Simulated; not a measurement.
# CsHgN3O6, a composed functional: a self-consistent calculation at fixed positions

Program: an electronic-structure code (development build), plane waves with its own PAW datasets. The cell matches entry 1010350 of the Crystallography Open Database, at 0.992 times its volume per atom.

## Input

Lengths are in Å, energies in eV and positions fractional. Keys for the starting density, mixing and convergence are left out.

```yaml
crystal:
  lattice:
    - [5.45942, 0.0, 0.0]
    - [0.0, 5.45942, 0.0]
    - [0.0, 0.0, 5.45942]
  atoms:
    - { symbol: Cs, position: [0.0, 0.0, 0.0] }
    - { symbol: Hg, position: [0.5, 0.5, 0.5] }
    - { symbol: "N", position: [0.0, 0.5, 0.5] }
    - { symbol: "N", position: [0.5, 0.0, 0.5] }
    - { symbol: "N", position: [0.5, 0.5, 0.0] }
    - { symbol: O, position: [0.0, 0.24, 0.5] }
    - { symbol: O, position: [0.0, 0.76, 0.5] }
    - { symbol: O, position: [0.5, 0.0, 0.24] }
    - { symbol: O, position: [0.5, 0.0, 0.76] }
    - { symbol: O, position: [0.24, 0.5, 0.0] }
    - { symbol: O, position: [0.76, 0.5, 0.0] }
kpoints:
  mp_grid: { grid: [4, 4, 4], shift: [0.0, 0.0, 0.0] }
magnetization:
  spin_polarized: false
scf:
  occupations: { method: fermi_dirac }
  lower_state_search: "off"
hamiltonian:
  pseudopotentials: { kind: paw }
  xc: { exchange: pbe, correlation: pbe }
basis:
  ecutwfc: 420
```

## Result

- Free energy: -24017.3140 eV per cell, -2183.3922 eV per atom (its zero depends on the PAW datasets)
- Energy extrapolated to zero smearing: -24017.0631 eV per cell
- Valence electrons: 80
- k-points at the start of the run: 11
- Spin: not polarised

Electrons near each atom are the smooth valence density's integral over a sphere (radii in Å: Cs 1.40, Hg 1.40, N 1.02, O 0.95). The spheres may overlap, only waves up to 11 Å⁻¹ are summed, and the values aren't ionic charges.

| Atom | Electrons |
|---|---|
| Cs 1 | 6.72 |
| Hg 2 | 18.48 |
| N 3 | 4.98 |
| N 4 | 4.98 |
| N 5 | 4.98 |
| O 6 | 5.53 |
| O 7 | 5.53 |
| O 8 | 5.53 |
| O 9 | 5.53 |
| O 10 | 5.53 |
| O 11 | 5.53 |

Long-wave Fourier components of the smooth valence density, as its integral over the cell times exp(-iG·r), in electrons:

| h k l | d, Å | Re | Im |
|---|---|---|---|
| 0 0 1 | 5.459 | -14.4 | 0.00 |
| 0 1 0 | 5.459 | -14.4 | 0.00 |
| 1 0 0 | 5.459 | -14.4 | 0.00 |
| 0 1 1 | 3.860 | 5.88 | 0.00 |
| 0 1 -1 | 3.860 | 5.88 | 0.00 |
| 1 0 1 | 3.860 | 5.88 | 0.00 |
| 1 0 -1 | 3.860 | 5.88 | 0.00 |
| 1 1 0 | 3.860 | 5.88 | 0.00 |
| 1 -1 0 | 3.860 | 5.88 | 0.00 |
| 1 1 1 | 3.152 | -1.80 | 0.00 |
| 1 1 -1 | 3.152 | -1.80 | 0.00 |
| 1 -1 1 | 3.152 | -1.80 | 0.00 |
| 1 -1 -1 | 3.152 | -1.80 | 0.00 |
| 0 0 2 | 2.730 | 30.2 | 0.00 |

This state isn't known to be the ground state.
